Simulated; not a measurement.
# Ba4ZnP4, r2SCAN: a self-consistent calculation at fixed positions

Program: an electronic-structure code (development build), plane waves with its own PAW datasets. The cell is a crystal's, with a point defect. It was generated, and needn't be a real material.

## Input

Lengths are in Å, energies in eV and positions fractional. Keys for the starting density, mixing and convergence are left out.

```yaml
crystal:
  lattice:
    - [-0.105661, -0.12567, 6.155248]
    - [6.622728, -0.007836, -0.1118]
    - [3.356592, 6.623638, -3.262521]
  atoms:
    - { symbol: Ba, position: [0.364459, 0.827439, 0.722224] }
    - { symbol: Ba, position: [0.640597, 0.168691, 0.279678] }
    - { symbol: Ba, position: [0.144861, 0.547525, 0.278844] }
    - { symbol: Ba, position: [0.866324, 0.447574, 0.720624] }
    - { symbol: Zn, position: [0.244719, 0.99618, 0.001979] }
    - { symbol: P, position: [0.107772, 0.09377, 0.211582] }
    - { symbol: P, position: [0.897483, 0.909177, 0.788781] }
    - { symbol: P, position: [0.393374, 0.305188, 0.789826] }
    - { symbol: P, position: [0.601155, 0.692713, 0.213585] }
kpoints:
  mp_grid: { grid: [4, 3, 3], shift: [0.5, 0.5, 0.5] }
magnetization:
  spin_polarized: false
scf:
  occupations: { method: fermi_dirac }
  lower_state_search: "off"
hamiltonian:
  pseudopotentials: { kind: paw }
  xc: r2scan
total_charge: -1
basis:
  ecutwfc: 500
```

## Result

- Free energy: -30221.1273 eV per cell, -3357.9030 eV per atom (its zero depends on the PAW datasets)
- Energy extrapolated to zero smearing: -30221.0559 eV per cell
- Valence electrons: 73
- k-points at the start of the run: 18
- Spin: not polarised

Electrons near each atom are the smooth valence density's integral over a sphere (radii in Å: Ba 1.40, Zn 1.40, P 1.39). The spheres may overlap, only waves up to 11 Å⁻¹ are summed, and the values aren't ionic charges.

| Atom | Electrons |
|---|---|
| Ba 1 | 7.41 |
| Ba 2 | 7.43 |
| Ba 3 | 7.43 |
| Ba 4 | 7.43 |
| Zn 5 | 11.57 |
| P 6 | 4.46 |
| P 7 | 4.52 |
| P 8 | 4.47 |
| P 9 | 4.48 |

Long-wave Fourier components of the smooth valence density, as its integral over the cell times exp(-iG·r), in electrons:

| h k l | d, Å | Re | Im |
|---|---|---|---|
| 0 0 1 | 6.561 | 9.58 | -0.14 |
| 0 1 0 | 5.918 | 7.94 | 0.05 |
| 0 1 1 | 5.902 | 8.01 | 0.16 |
| 1 0 -1 | 5.656 | 0.60 | -11.1 |
| 1 0 0 | 5.484 | 0.22 | -10.9 |
| 1 -1 -1 | 4.584 | 0.31 | -9.90 |
| 1 1 0 | 4.431 | 0.61 | -9.86 |
| 1 -1 -2 | 3.807 | 7.71 | -10.2 |
| 1 1 -1 | 3.726 | -6.53 | -9.14 |
| 1 -1 0 | 3.710 | -7.11 | -8.64 |
| 0 1 -1 | 3.655 | 13.8 | 0.32 |
| 0 1 2 | 3.644 | 13.7 | 0.12 |
| 1 0 -2 | 3.634 | 0.64 | -8.71 |
| 1 1 1 | 3.620 | 7.53 | -9.40 |

This state isn't known to be the ground state.
